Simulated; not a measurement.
# SeLi2, LDA: a self-consistent calculation at fixed positions

Program: an electronic-structure code (development build), plane waves with its own PAW datasets. The cell is a known structure type with other elements put in, then strained and with its atoms displaced. It was generated, and needn't be a real material.

## Input

Lengths are in Å, energies in eV and positions fractional. Keys for the starting density, mixing and convergence are left out.

```yaml
crystal:
  lattice:
    - [0.026325, 3.09808, 2.959655]
    - [2.995779, 0.062682, 2.923298]
    - [2.983918, 3.049863, 0.074543]
  atoms:
    - { symbol: Se, position: [0.969095, 0.039881, 0.045021] }
    - { symbol: Li, position: [0.188444, 0.225639, 0.259043] }
    - { symbol: Li, position: [0.823236, 0.78929, 0.694489] }
kpoints:
  mp_grid: { grid: [5, 5, 5], shift: [0.5, 0.5, 0.5] }
magnetization:
  spin_polarized: false
scf:
  occupations: { method: fermi_dirac }
  lower_state_search: "off"
hamiltonian:
  pseudopotentials: { kind: paw }
  xc: lda
basis:
  ecutwfc: 420
```

## Result

- Free energy: -5789.8088 eV per cell, -1929.9363 eV per atom (its zero depends on the PAW datasets)
- Energy extrapolated to zero smearing: -5789.8088 eV per cell
- Valence electrons: 22
- k-points at the start of the run: 63
- Spin: not polarised

Electrons near each atom are the smooth valence density's integral over a sphere (radii in Å: Se 1.40, Li 1.40). The spheres may overlap, only waves up to 11 Å⁻¹ are summed, and the values aren't ionic charges.

| Atom | Electrons |
|---|---|
| Se 1 | 15.19 |
| Li 2 | 2.99 |
| Li 3 | 2.98 |

Long-wave Fourier components of the smooth valence density, as its integral over the cell times exp(-iG·r), in electrons:

| h k l | d, Å | Re | Im |
|---|---|---|---|
| 1 1 1 | 3.496 | 9.72 | -4.16 |
| 1 0 0 | 3.454 | 13.4 | 2.25 |
| 0 1 0 | 3.399 | 12.3 | -2.98 |
| 0 0 1 | 3.380 | 10.5 | -3.45 |
| 1 0 1 | 3.041 | 7.42 | -1.41 |
| 0 1 1 | 2.977 | 5.71 | -5.94 |
| 1 1 0 | 2.902 | 7.76 | -0.36 |
| 2 1 1 | 2.140 | 10.2 | -1.19 |
| 1 1 2 | 2.132 | 9.55 | -4.16 |
| 1 -1 0 | 2.122 | 10.5 | 3.57 |
| 1 2 1 | 2.091 | 9.18 | -4.47 |
| 1 0 -1 | 2.065 | 9.53 | 3.23 |
| 0 1 -1 | 2.062 | 10.7 | -0.25 |
| 2 1 2 | 1.846 | 8.09 | -2.65 |

This state isn't known to be the ground state.
